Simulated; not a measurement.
# F6ZnSn, a composed functional: a self-consistent calculation at fixed positions

Program: an electronic-structure code (development build), plane waves with its own PAW datasets. The cell is a known structure type with other elements put in, then strained and with its atoms displaced. It was generated, and needn't be a real material.

## Input

Lengths are in Å, energies in eV and positions fractional. Keys for the starting density, mixing and convergence are left out.

```yaml
crystal:
  lattice:
    - [5.242207, 0.086063, -0.124179]
    - [-2.546571, 4.392714, 0.126133]
    - [-0.161226, -2.890738, 4.674936]
  atoms:
    - { symbol: F, position: [0.42151, 0.233804, 0.241269] }
    - { symbol: F, position: [0.011074, 0.443575, 0.253903] }
    - { symbol: F, position: [0.828837, 0.846455, 0.246131] }
    - { symbol: F, position: [0.58057, 0.776562, 0.75444] }
    - { symbol: F, position: [0.952738, 0.565878, 0.764407] }
    - { symbol: F, position: [0.172574, 0.159968, 0.751522] }
    - { symbol: Zn, position: [0.49779, 0.999204, 0.479051] }
    - { symbol: Sn, position: [0.967704, 0.974287, 0.992178] }
kpoints:
  mp_grid: { grid: [4, 5, 4], shift: [0.5, 0.0, 0.0] }
magnetization:
  spin_polarized: false
scf:
  occupations: { method: fermi_dirac }
  lower_state_search: "off"
hamiltonian:
  pseudopotentials: { kind: paw }
  xc: { exchange: b88, correlation: lyp }
basis:
  ecutwfc: 420
```

## Result

- Free energy: -14234.0029 eV per cell, -1779.2504 eV per atom (its zero depends on the PAW datasets)
- Energy extrapolated to zero smearing: -14234.0029 eV per cell
- Valence electrons: 68
- k-points at the start of the run: 40
- Spin: not polarised

Electrons near each atom are the smooth valence density's integral over a sphere (radii in Å: F 0.96, Zn 1.40, Sn 1.40). The spheres may overlap, only waves up to 11 Å⁻¹ are summed, and the values aren't ionic charges.

| Atom | Electrons |
|---|---|
| F 1 | 6.67 |
| F 2 | 6.66 |
| F 3 | 6.78 |
| F 4 | 6.76 |
| F 5 | 6.75 |
| F 6 | 6.69 |
| Zn 7 | 10.47 |
| Sn 8 | 13.31 |

Long-wave Fourier components of the smooth valence density, as the integral over the cell of the density times exp(-iG·r), in electrons:

| h k l | d, Å | Re | Im |
|---|---|---|---|
| 0 0 1 | 4.712 | 1.90 | -0.79 |
| 1 0 0 | 4.321 | 7.53 | 3.29 |
| 1 -1 0 | 4.307 | 7.02 | -0.89 |
| 0 1 -1 | 4.194 | 6.91 | 2.10 |
| 1 0 -1 | 3.889 | 15.8 | 0.84 |
| 0 1 0 | 3.806 | 15.4 | 1.66 |
| 1 -1 1 | 3.670 | 14.5 | 2.25 |
| 1 -1 -1 | 2.844 | 19.1 | -2.14 |
| 1 0 1 | 2.762 | 17.5 | 2.95 |
| 0 1 -2 | 2.724 | 18.3 | -0.50 |
| 2 -1 0 | 2.618 | 3.80 | -0.04 |
| 1 1 -1 | 2.612 | -1.17 | 2.32 |
| 1 -2 1 | 2.537 | 1.78 | -0.50 |
| 1 0 -2 | 2.435 | -5.73 | 0.24 |

This state isn't known to be the ground state.
